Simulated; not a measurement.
# Si4, a composed functional: a self-consistent calculation at fixed positions

Program: an electronic-structure code (development build), plane waves with its own PAW datasets. The cell is strained, with displaced atoms. It was generated, and needn't be a real material.

## Input

Lengths are in Å, energies in eV and positions fractional. Keys for the starting density, mixing and convergence are left out.

```yaml
crystal:
  lattice:
    - [-2.698959, 5.455134, 2.605285]
    - [2.774727, 0.00942, 2.662212]
    - [2.743452, 2.729466, 0.040696]
  atoms:
    - { symbol: Si, position: [0.986323, 0.016947, 0.066638] }
    - { symbol: Si, position: [0.480823, 0.43952, 0.019277] }
    - { symbol: Si, position: [0.117964, 0.398408, 0.226759] }
    - { symbol: Si, position: [0.654161, 0.850406, 0.251671] }
kpoints:
  mp_grid: { grid: [3, 6, 6], shift: [0.0, 0.5, 0.5] }
magnetization:
  spin_polarized: false
scf:
  occupations: { method: fermi_dirac }
  lower_state_search: "off"
hamiltonian:
  pseudopotentials: { kind: paw }
  xc: { exchange: { pbe: 0.33, b88: 0.67 }, correlation: lyp }
basis:
  ecutwfc: 420
```

## Result

- Free energy: -2552.6174 eV per cell, -638.1544 eV per atom (its zero depends on the PAW datasets)
- Energy extrapolated to zero smearing: -2552.6095 eV per cell
- Valence electrons: 16
- k-points at the start of the run: 54
- Spin: not polarised

Electrons near each atom are the smooth valence density's integral over a sphere (radii in Å: Si 1.40). The spheres may overlap, only waves up to 11 Å⁻¹ are summed, and the values aren't ionic charges.

| Atom | Electrons |
|---|---|
| Si 1 | 3.87 |
| Si 2 | 3.49 |
| Si 3 | 3.69 |
| Si 4 | 3.68 |

Long-wave Fourier components of the smooth valence density, as its integral over the cell times exp(-iG·r), in electrons:

| h k l | d, Å | Re | Im |
|---|---|---|---|
| 1 0 0 | 6.178 | 0.48 | 0.37 |
| 0 1 1 | 3.317 | 0.01 | -0.94 |
| 1 0 1 | 3.268 | 0.33 | -0.81 |
| 0 1 0 | 3.208 | -0.16 | -0.34 |
| 1 1 1 | 3.148 | 2.40 | 2.52 |
| 1 -1 0 | 3.133 | 2.70 | 2.42 |
| 2 0 0 | 3.089 | 2.13 | -1.94 |
| 0 0 1 | 3.084 | 2.48 | -3.06 |
| 1 -1 -1 | 2.739 | -0.13 | 0.60 |
| 2 0 1 | 2.726 | 0.05 | 0.03 |
| 1 1 0 | 2.627 | -0.08 | 0.41 |
| 2 -1 0 | 2.508 | -0.20 | 0.64 |
| 2 1 1 | 2.474 | -0.03 | -0.28 |
| 1 0 -1 | 2.432 | -0.01 | 0.22 |

This state isn't known to be the ground state.
